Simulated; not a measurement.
# CrN2Cd2, a composed functional: a self-consistent calculation at fixed positions

Program: an electronic-structure code (development build), plane waves with its own PAW datasets. The cell is a known structure type with other elements put in, at an estimated volume. It was generated, and needn't be a real material.

## Input

Lengths are in Å, energies in eV and positions fractional. Keys for the starting density, mixing and convergence are left out.

```yaml
crystal:
  lattice:
    - [1.73099516, 2.99816582, 0.0]
    - [-1.73099516, 2.99816582, 0.0]
    - [0.0, 0.0, 5.9603439]
  atoms:
    - { symbol: Cr, position: [0.0, 0.0, 0.0], spin: 3.0 }
    - { symbol: "N", position: [0.33333, 0.33334, 0.2759], spin: 0.0 }
    - { symbol: "N", position: [0.66667, 0.66666, 0.7241], spin: 0.0 }
    - { symbol: Cd, position: [0.33333, 0.33334, 0.622], spin: 0.0 }
    - { symbol: Cd, position: [0.66667, 0.66666, 0.378], spin: 0.0 }
kpoints:
  mp_grid: { grid: [6, 6, 3], shift: [0, 0, 0] }
magnetization:
  spin_polarized: true
scf:
  occupations: { method: fermi_dirac, width: 0.0439 }
hamiltonian:
  pseudopotentials: { kind: paw }
  xc:
    exchange: pbe
    correlation: pbe
    exx: { coeff: 0.322, omega: 0.148 }
basis:
  ecutwfc: 420
```

## Result

- Free energy: -20655.9552 eV per cell, -4131.1910 eV per atom (its zero depends on the PAW datasets)
- Energy extrapolated to zero smearing: -20655.9550 eV per cell
- Valence electrons: 64
- k-points at the start of the run: 17
- Spin: collinear
- Total spin moment of the cell: about 4.0 μB

Electrons near each atom are the smooth valence density's integral over a sphere (radii in Å: Cr 1.40, N 1.02, Cd 1.40). The spheres may overlap, only waves up to 11 Å⁻¹ are summed, and the values aren't ionic charges. The spin moments are the program's own, from other spheres that don't overlap.

| Atom | Electrons | Spin moment, μB |
|---|---|---|
| Cr 1 | 12.70 | 3.62 |
| N 2 | 5.00 | 0.00 |
| N 3 | 5.00 | 0.00 |
| Cd 4 | 19.73 | 0.01 |
| Cd 5 | 19.73 | 0.01 |

Long-wave Fourier components of the smooth valence density, as its integral over the cell times exp(-iG·r), in electrons:

| h k l | d, Å | Re | Im |
|---|---|---|---|
| 0 0 1 | 5.960 | -14.8 | 0.00 |
| 1 1 0 | 2.998 | -7.68 | 0.00 |
| 0 1 0 | 2.998 | -7.68 | 0.00 |
| 1 0 0 | 2.998 | -7.64 | 0.00 |
| 0 0 2 | 2.980 | 3.70 | 0.00 |
| 1 1 1 | 2.678 | 8.57 | 0.00 |
| 1 1 -1 | 2.678 | 27.7 | 0.00 |
| 0 1 1 | 2.678 | 27.7 | 0.00 |
| 0 1 -1 | 2.678 | 8.57 | 0.00 |
| 1 0 1 | 2.678 | 27.7 | 0.00 |
| 1 0 -1 | 2.678 | 8.71 | 0.00 |
| 1 1 2 | 2.114 | 24.8 | 0.00 |
| 1 1 -2 | 2.114 | -7.05 | 0.00 |
| 0 1 2 | 2.114 | -7.05 | 0.00 |

This state isn't known to be the ground state.
